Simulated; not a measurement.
# Sr2Fe4, PBE: a self-consistent calculation at fixed positions

Program: an electronic-structure code (development build), plane waves with its own PAW datasets. The cell is a known structure type with other elements put in, at an estimated volume. It was generated, and needn't be a real material.

## Input

Lengths are in Å, energies in eV and positions fractional. Keys for the starting density, mixing and convergence are left out.

```yaml
crystal:
  lattice:
    - [3.971923, 0.0, 0.0]
    - [1.985962, -7.217027, 0.0]
    - [0.0, 0.0, -3.900636]
  atoms:
    - { symbol: Sr, position: [0.0974, 0.8052, 0.75] }
    - { symbol: Sr, position: [0.9026, 0.1948, 0.25] }
    - { symbol: Fe, position: [0.4342, 0.1316, 0.75] }
    - { symbol: Fe, position: [0.5658, 0.8684, 0.25] }
    - { symbol: Fe, position: [0.7449, 0.5102, 0.75] }
    - { symbol: Fe, position: [0.2551, 0.4898, 0.25] }
kpoints:
  mp_grid: { grid: [5, 3, 5], shift: [0.0, 0.0, 0.0] }
magnetization:
  spin_polarized: false
scf:
  occupations: { method: fermi_dirac }
  lower_state_search: "off"
hamiltonian:
  pseudopotentials: { kind: paw }
  xc: pbe
basis:
  ecutwfc: 420
```

## Result

- Free energy: -25000.9608 eV per cell, -4166.8268 eV per atom (its zero depends on the PAW datasets)
- Energy extrapolated to zero smearing: -25000.6006 eV per cell
- Valence electrons: 84
- k-points at the start of the run: 24
- Spin: not polarised

Electrons near each atom are the smooth valence density's integral over a sphere (radii in Å: Sr 1.40, Fe 1.40). The spheres may overlap, only waves up to 11 Å⁻¹ are summed, and the values aren't ionic charges.

| Atom | Electrons |
|---|---|
| Sr 1 | 8.36 |
| Sr 2 | 8.36 |
| Fe 3 | 15.44 |
| Fe 4 | 15.44 |
| Fe 5 | 15.27 |
| Fe 6 | 15.27 |

Long-wave Fourier components of the smooth valence density, as its integral over the cell times exp(-iG·r), in electrons:

| h k l | d, Å | Re | Im |
|---|---|---|---|
| 0 1 0 | 7.217 | -3.81 | 0.00 |
| 1 0 0 | 3.830 | -14.6 | 0.00 |
| 1 1 0 | 3.830 | -14.6 | 0.00 |
| 0 2 0 | 3.608 | 14.2 | 0.00 |
| 0 1 1 | 3.432 | 6.33 | 0.00 |
| 0 1 -1 | 3.432 | -6.33 | 0.00 |
| 1 2 0 | 3.063 | -7.86 | 0.00 |
| 1 -1 0 | 3.063 | -7.86 | 0.00 |
| 1 0 1 | 2.733 | -8.13 | 0.00 |
| 1 0 -1 | 2.733 | 8.13 | 0.00 |
| 1 1 1 | 2.733 | 8.13 | 0.00 |
| 1 1 -1 | 2.733 | -8.13 | 0.00 |
| 0 2 1 | 2.649 | 18.7 | 0.00 |
| 0 2 -1 | 2.649 | -18.7 | 0.00 |

This state isn't known to be the ground state.
